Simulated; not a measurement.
# Mg3Tm2Si2, PBE: a self-consistent calculation at fixed positions

Program: an electronic-structure code (development build), plane waves with its own PAW datasets. The cell is a known structure type with other elements put in, then strained and with its atoms displaced. It was generated, and needn't be a real material.

## Input

Lengths are in Å, energies in eV and positions fractional. Keys for the starting density, mixing and convergence are left out.

```yaml
crystal:
  lattice:
    - [-0.034419, 4.027774, 9.0e-06]
    - [5.209535, -2.057024, -0.018601]
    - [1.253239, -0.010228, -6.595345]
  atoms:
    - { symbol: Mg, position: [0.010544, 0.007325, 0.988781] }
    - { symbol: Tm, position: [0.628929, 0.249137, 0.686638] }
    - { symbol: Tm, position: [0.357736, 0.756507, 0.348258] }
    - { symbol: Mg, position: [0.301849, 0.611122, 0.86295] }
    - { symbol: Mg, position: [0.697752, 0.391968, 0.118889] }
    - { symbol: Si, position: [0.125222, 0.191643, 0.376402] }
    - { symbol: Si, position: [0.896521, 0.803325, 0.643493] }
kpoints:
  mp_grid: { grid: [5, 4, 3], shift: [0.5, 0.0, 0.0] }
magnetization:
  spin_polarized: false
scf:
  occupations: { method: fermi_dirac }
  lower_state_search: "off"
hamiltonian:
  pseudopotentials: { kind: paw }
  xc: pbe
basis:
  ecutwfc: 420
```

## Result

- Free energy: -32867.2114 eV per cell, -4695.3159 eV per atom (its zero depends on the PAW datasets)
- Energy extrapolated to zero smearing: -32866.8119 eV per cell
- Valence electrons: 84
- k-points at the start of the run: 31
- Spin: not polarised

Electrons near each atom are the smooth valence density's integral over a sphere (radii in Å: Mg 1.40, Tm 1.40, Si 1.40). The spheres may overlap, only waves up to 11 Å⁻¹ are summed, and the values aren't ionic charges.

| Atom | Electrons |
|---|---|
| Mg 1 | 9.10 |
| Tm 2 | 20.99 |
| Tm 3 | 20.94 |
| Mg 4 | 9.21 |
| Mg 5 | 9.10 |
| Si 6 | 3.38 |
| Si 7 | 3.52 |

Long-wave Fourier components of the smooth valence density, as its integral over the cell times exp(-iG·r), in electrons:

| h k l | d, Å | Re | Im |
|---|---|---|---|
| 0 0 1 | 6.591 | -2.70 | 3.88 |
| 0 1 0 | 5.097 | -1.95 | -0.28 |
| 0 1 1 | 4.464 | 19.8 | -4.55 |
| 1 -1 0 | 3.767 | -21.6 | -2.12 |
| 1 0 0 | 3.725 | -17.7 | -1.71 |
| 0 1 -1 | 3.705 | -22.7 | -3.54 |
| 1 -1 -1 | 3.374 | 4.85 | -1.96 |
| 1 0 1 | 3.344 | 0.14 | 1.60 |
| 0 0 2 | 3.295 | -10.6 | 4.85 |
| 1 -1 1 | 3.176 | 23.6 | -1.95 |
| 1 0 -1 | 3.150 | 25.4 | 4.51 |
| 0 1 2 | 3.044 | -26.0 | 5.97 |
| 1 -2 0 | 2.619 | 35.9 | 1.80 |
| 1 1 0 | 2.576 | 38.4 | -0.31 |

This state isn't known to be the ground state.
